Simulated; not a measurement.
# Rb4P6, PBE: a self-consistent calculation at fixed positions

Program: an electronic-structure code (development build), plane waves with its own PAW datasets. The cell is disordered. It was generated, and needn't be a real material.

## Input

Lengths are in Å, energies in eV and positions fractional. Keys for the starting density, mixing and convergence are left out.

```yaml
crystal:
  lattice:
    - [6.919612, 0.416098, 0.899246]
    - [0.446809, 7.233211, -0.091827]
    - [-0.551659, 0.522827, 6.818434]
  atoms:
    - { symbol: Rb, position: [0.004542, 0.626037, 0.443417] }
    - { symbol: Rb, position: [0.624924, 0.3296, 0.806023] }
    - { symbol: Rb, position: [0.586729, 0.837373, 0.094568] }
    - { symbol: Rb, position: [0.081711, 0.165088, 0.119956] }
    - { symbol: P, position: [0.113313, 0.212229, 0.643672] }
    - { symbol: P, position: [0.3881, 0.458079, 0.20311] }
    - { symbol: P, position: [0.583531, 0.760439, 0.634675] }
    - { symbol: P, position: [0.920887, 0.945114, 0.766538] }
    - { symbol: P, position: [0.299355, 0.937409, 0.479369] }
    - { symbol: P, position: [0.542046, 0.172116, 0.391481] }
kpoints:
  mp_grid: { grid: [3, 3, 3], shift: [0.0, 0.0, 0.5] }
magnetization:
  spin_polarized: false
scf:
  occupations: { method: fermi_dirac }
  lower_state_search: "off"
hamiltonian:
  pseudopotentials: { kind: paw }
  xc: pbe
basis:
  ecutwfc: 420
```

## Result

- Free energy: -17601.6521 eV per cell, -1760.1652 eV per atom (its zero depends on the PAW datasets)
- Energy extrapolated to zero smearing: -17601.5490 eV per cell
- Valence electrons: 66
- k-points at the start of the run: 14
- Spin: not polarised

Electrons near each atom are the smooth valence density's integral over a sphere (radii in Å: Rb 1.40, P 1.39). The spheres may overlap, only waves up to 11 Å⁻¹ are summed, and the values aren't ionic charges.

| Atom | Electrons |
|---|---|
| Rb 1 | 7.49 |
| Rb 2 | 7.49 |
| Rb 3 | 7.50 |
| Rb 4 | 7.48 |
| P 5 | 4.17 |
| P 6 | 4.13 |
| P 7 | 4.12 |
| P 8 | 4.09 |
| P 9 | 4.20 |
| P 10 | 4.09 |

Long-wave Fourier components of the smooth valence density, as its integral over the cell times exp(-iG·r), in electrons:

| h k l | d, Å | Re | Im |
|---|---|---|---|
| 0 1 0 | 7.186 | 5.87 | -3.00 |
| 1 0 0 | 6.933 | -3.09 | 1.05 |
| 0 0 1 | 6.842 | -3.90 | -1.44 |
| 1 1 0 | 5.307 | -3.52 | -3.45 |
| 0 1 1 | 5.091 | 5.08 | -4.54 |
| 1 0 1 | 4.987 | -12.6 | 4.94 |
| 0 1 -1 | 4.830 | 0.38 | -5.48 |
| 1 0 -1 | 4.761 | 3.14 | 3.86 |
| 1 -1 0 | 4.723 | 5.53 | 1.33 |
| 1 1 1 | 4.353 | 4.63 | 3.12 |
| 1 1 -1 | 4.050 | 4.36 | -12.4 |
| 1 -1 -1 | 3.893 | 3.96 | 8.61 |
| 1 -1 1 | 3.881 | 13.3 | 10.7 |
| 0 2 0 | 3.593 | -7.97 | 0.90 |

This state isn't known to be the ground state.
